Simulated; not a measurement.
# La2N2, PBE: a self-consistent calculation at fixed positions

Program: an electronic-structure code (development build), plane waves with its own PAW datasets. The cell is disordered. It was generated, and needn't be a real material.

## Input

Lengths are in Å, energies in eV and positions fractional. Keys for the starting density, mixing and convergence are left out.

```yaml
crystal:
  lattice:
    - [4.319462, 0.267718, 0.043555]
    - [0.444363, 4.098241, 0.184942]
    - [0.091482, 0.721697, 4.330678]
  atoms:
    - { symbol: La, position: [0.900148, 0.193569, 0.507498] }
    - { symbol: La, position: [0.493047, 0.679256, 0.931398] }
    - { symbol: "N", position: [0.042766, 0.387525, 0.963031] }
    - { symbol: "N", position: [0.950696, 0.907494, 0.063337] }
kpoints:
  mp_grid: { grid: [4, 5, 4], shift: [0.5, 0.5, 0.0] }
magnetization:
  spin_polarized: false
scf:
  occupations: { method: methfessel_paxton, width: 0.0645 }
  lower_state_search: "off"
hamiltonian:
  pseudopotentials: { kind: paw }
  xc: pbe
basis:
  ecutwfc: 420
```

## Result

- Free energy: -13268.3863 eV per cell, -3317.0966 eV per atom (its zero depends on the PAW datasets)
- Energy extrapolated to zero smearing: -13268.3859 eV per cell
- Valence electrons: 32
- k-points at the start of the run: 40
- Spin: not polarised

Electrons near each atom are the smooth valence density's integral over a sphere (radii in Å: La 1.40, N 1.02). The spheres may overlap, only waves up to 11 Å⁻¹ are summed, and the values aren't ionic charges.

| Atom | Electrons |
|---|---|
| La 1 | 8.44 |
| La 2 | 8.43 |
| N 3 | 4.72 |
| N 4 | 4.70 |

Long-wave Fourier components of the smooth valence density, as its integral over the cell times exp(-iG·r), in electrons:

| h k l | d, Å | Re | Im |
|---|---|---|---|
| 0 0 1 | 4.294 | 7.42 | 2.28 |
| 1 0 0 | 4.265 | 6.87 | 3.60 |
| 0 1 0 | 3.980 | -0.20 | -0.61 |
| 0 1 1 | 3.274 | -3.56 | 5.15 |
| 1 1 0 | 3.183 | 4.78 | -5.12 |
| 1 0 1 | 3.034 | -0.15 | -4.48 |
| 1 0 -1 | 3.018 | -1.28 | -0.42 |
| 1 1 1 | 2.792 | 0.26 | -0.50 |
| 1 -1 0 | 2.697 | 1.64 | 8.07 |
| 0 1 -1 | 2.659 | -2.37 | 7.41 |
| 1 -1 -1 | 2.438 | 4.61 | 2.21 |
| 1 1 -1 | 2.373 | -3.94 | 0.87 |
| 1 -1 1 | 2.155 | 0.45 | 0.17 |
| 0 0 2 | 2.147 | 6.53 | 0.74 |

This state isn't known to be the ground state.
